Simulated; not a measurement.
# Tb2Te2, PBE +U: a self-consistent calculation at fixed positions

Program: an electronic-structure code (development build), plane waves with its own PAW datasets. The cell matches entry 1527629 of the Crystallography Open Database, at 0.983 times its volume per atom.

## Input

Lengths are in Å, energies in eV and positions fractional. Keys for the starting density, mixing and convergence are left out.

```yaml
crystal:
  lattice:
    - [3.05083182, 3.05083182, 6.10166364]
    - [-3.05083182, 3.05083182, 0.0]
    - [3.05083182, 3.05083182, 0.0]
  atoms:
    - { symbol: Tb, position: [0.0, 0.0, 0.0], spin: 6.0 }
    - { symbol: Tb, position: [0.5, 0.5, 0.0], spin: -6.0 }
    - { symbol: Te, position: [0.0, 0.5, 0.5], spin: 0.0 }
    - { symbol: Te, position: [0.5, 0.0, 0.5], spin: 0.0 }
kpoints:
  mp_grid: { grid: [3, 4, 5], shift: [0.0, 0.0, 0.0] }
magnetization:
  spin_polarized: true
scf:
  occupations: { method: methfessel_paxton, width: 0.1003 }
hamiltonian:
  pseudopotentials: { kind: paw }
  xc: pbe
  hubbard: { projectors: atomic, sites: [{ species: Tb, l: f, u_eff: 4.52 }] }
basis:
  ecutwfc: 420
```

## Result

- Free energy: -33851.8545 eV per cell, -8462.9636 eV per atom (its zero depends on the PAW datasets)
- Energy extrapolated to zero smearing: -33851.8551 eV per cell
- Valence electrons: 70
- k-points at the start of the run: 31 (the crystal's symmetry wasn't imposed)
- Spin: collinear
- Total spin moment of the cell: about 0.0 μB

Electrons near each atom are the smooth valence density's integral over a sphere (radii in Å: Tb 1.40, Te 1.40). The spheres may overlap, only waves up to 11 Å⁻¹ are summed, and the values aren't ionic charges. The spin moments are the program's own, from other spheres that don't overlap.

| Atom | Electrons | Spin moment, μB |
|---|---|---|
| Tb 1 | 16.74 | 6.06 |
| Tb 2 | 16.74 | -6.06 |
| Te 3 | 14.32 | -0.01 |
| Te 4 | 14.32 | 0.01 |

Long-wave Fourier components of the smooth valence density, as its integral over the cell times exp(-iG·r), in electrons:

| h k l | d, Å | Re | Im |
|---|---|---|---|
| 0 0 1 | 3.523 | 4.27 | 0.00 |
| 1 1 0 | 3.523 | 4.27 | 0.00 |
| 1 -1 0 | 3.523 | 4.27 | 0.00 |
| 2 0 1 | 3.523 | 4.24 | 0.00 |
| 1 1 1 | 3.051 | 42.2 | 0.00 |
| 1 -1 1 | 3.051 | 42.2 | 0.00 |
| 2 0 0 | 3.051 | 42.2 | 0.00 |
| 0 2 0 | 2.157 | 29.9 | 0.00 |
| 1 1 -1 | 2.157 | 29.9 | 0.00 |
| 1 -1 -1 | 2.157 | 29.9 | 0.00 |
| 2 0 2 | 2.157 | 29.9 | 0.00 |
| 3 1 1 | 2.157 | 29.9 | 0.00 |
| 3 -1 1 | 2.157 | 29.9 | 0.00 |
| 0 2 1 | 1.840 | 2.92 | 0.00 |

This state isn't known to be the ground state. An open f shell has many self-consistent states, and a run often ends in a higher one.
